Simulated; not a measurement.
# DyAu, a composed functional: a self-consistent calculation at fixed positions

Program: an electronic-structure code (development build), plane waves with its own PAW datasets. The cell matches entry 1510119 of the Crystallography Open Database, at 0.992 times its volume per atom.

## Input

Lengths are in Å, energies in eV and positions fractional. Keys for the starting density, mixing and convergence are left out.

```yaml
crystal:
  lattice:
    - [3.54602, 0.0, 0.0]
    - [0.0, 3.54602, 0.0]
    - [0.0, 0.0, 3.54602]
  atoms:
    - { symbol: Dy, position: [0.5, 0.5, 0.5] }
    - { symbol: Au, position: [0.0, 0.0, 0.0] }
kpoints:
  mp_grid: { grid: [3, 3, 3], shift: [0, 0, 0] }
magnetization:
  spin_polarized: false
scf:
  occupations: { method: fermi_dirac }
hamiltonian:
  pseudopotentials: { kind: paw }
  xc: { preset: r2scan0, exx: 0.361 }
basis:
  ecutwfc: 500
```

## Result

The hybrid ran on the mesh above. Its free energy and density were then corrected to a 5×5×5 mesh, by adding the change that an r2SCAN run showed between the two meshes.

- Free energy: -23766.8120 eV per cell, -11883.4060 eV per atom (its zero depends on the PAW datasets)
- Valence electrons: 39
- Spin: not polarised

Electrons near each atom are the smooth valence density's integral over a sphere (radii in Å: Dy 1.40, Au 1.40). The spheres may overlap, only waves up to 11 Å⁻¹ are summed, and the values aren't ionic charges.

| Atom | Electrons |
|---|---|
| Dy 1 | 18.00 |
| Au 2 | 18.01 |

Long-wave Fourier components of the smooth valence density, as its integral over the cell times exp(-iG·r), in electrons:

| h k l | d, Å | Re | Im |
|---|---|---|---|
| 0 0 1 | 3.546 | -0.74 | 0.00 |
| 0 1 0 | 3.546 | -0.74 | 0.00 |
| 1 0 0 | 3.546 | -0.78 | 0.00 |
| 0 1 1 | 2.507 | 20.9 | 0.00 |
| 0 1 -1 | 2.507 | 20.9 | 0.00 |
| 1 0 1 | 2.507 | 20.9 | 0.00 |
| 1 0 -1 | 2.507 | 20.9 | 0.00 |
| 1 1 0 | 2.507 | 20.9 | 0.00 |
| 1 -1 0 | 2.507 | 20.8 | 0.00 |
| 1 1 1 | 2.047 | -1.83 | 0.00 |
| 1 1 -1 | 2.047 | -1.83 | 0.00 |
| 1 -1 1 | 2.047 | -1.81 | 0.00 |
| 1 -1 -1 | 2.047 | -1.81 | 0.00 |
| 0 0 2 | 1.773 | 13.1 | 0.00 |

A later search on this cell and these settings reached a lower state, so the state above isn't the ground state.
